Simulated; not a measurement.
# P2O7Au2, a composed functional: a self-consistent calculation at fixed positions

Program: an electronic-structure code (development build), plane waves with its own PAW datasets. The cell is a known structure type with other elements put in, at an estimated volume. It was generated, and needn't be a real material.

## Input

Lengths are in Å, energies in eV and positions fractional. Keys for the starting density, mixing and convergence are left out.

```yaml
crystal:
  lattice:
    - [3.489398, 4.149251, 0.0]
    - [3.489398, -4.149251, 0.0]
    - [1.511343, 0.0, -4.426869]
  atoms:
    - { symbol: P, position: [0.1998, 0.1998, 0.0883] }
    - { symbol: P, position: [0.8002, 0.8002, 0.9117] }
    - { symbol: O, position: [0.0, 0.0, 0.0] }
    - { symbol: O, position: [0.3568, 0.0502, 0.2708] }
    - { symbol: O, position: [0.9498, 0.6432, 0.7292] }
    - { symbol: O, position: [0.6432, 0.9498, 0.7292] }
    - { symbol: O, position: [0.0502, 0.3568, 0.2708] }
    - { symbol: O, position: [0.3759, 0.3759, 0.7839] }
    - { symbol: O, position: [0.6241, 0.6241, 0.2161] }
    - { symbol: Au, position: [0.3122, 0.6878, 0.5] }
    - { symbol: Au, position: [0.6878, 0.3122, 0.5] }
kpoints:
  mp_grid: { grid: [4, 4, 4], shift: [0.0, 0.0, 0.0] }
magnetization:
  spin_polarized: false
scf:
  occupations: { method: fermi_dirac }
  lower_state_search: "off"
hamiltonian:
  pseudopotentials: { kind: paw }
  xc: { exchange: { rpbe: 0.82, slater: 0.18 }, correlation: pbe }
basis:
  ecutwfc: 420
```

## Result

- Free energy: -31637.4508 eV per cell, -2876.1319 eV per atom (its zero depends on the PAW datasets)
- Energy extrapolated to zero smearing: -31637.3809 eV per cell
- Valence electrons: 90
- k-points at the start of the run: 24
- Spin: not polarised

Electrons near each atom are the smooth valence density's integral over a sphere (radii in Å: P 1.39, O 0.95, Au 1.40). The spheres may overlap, only waves up to 11 Å⁻¹ are summed, and the values aren't ionic charges.

| Atom | Electrons |
|---|---|
| P 1 | 9.48 |
| P 2 | 9.48 |
| O 3 | 6.07 |
| O 4 | 5.92 |
| O 5 | 5.92 |
| O 6 | 5.92 |
| O 7 | 5.92 |
| O 8 | 5.95 |
| O 9 | 5.95 |
| Au 10 | 18.22 |
| Au 11 | 18.22 |

Long-wave Fourier components of the smooth valence density, as its integral over the cell times exp(-iG·r), in electrons:

| h k l | d, Å | Re | Im |
|---|---|---|---|
| 0 1 0 | 5.168 | -8.77 | 0.00 |
| 1 0 0 | 5.168 | -8.77 | 0.00 |
| 0 0 1 | 4.427 | -20.3 | 0.00 |
| 1 -1 0 | 4.149 | -7.17 | 0.00 |
| 0 1 1 | 3.881 | 8.40 | 0.00 |
| 1 0 1 | 3.881 | 8.40 | 0.00 |
| 1 1 0 | 3.302 | 11.2 | 0.00 |
| 1 1 1 | 3.186 | -40.1 | 0.00 |
| 1 -1 1 | 3.027 | 26.5 | 0.00 |
| 1 -1 -1 | 3.027 | 26.5 | 0.00 |
| 0 1 -1 | 3.007 | 17.6 | 0.00 |
| 1 0 -1 | 3.007 | 17.6 | 0.00 |
| 0 2 0 | 2.584 | -7.43 | 0.00 |
| 2 0 0 | 2.584 | -7.43 | 0.00 |

This state isn't known to be the ground state.
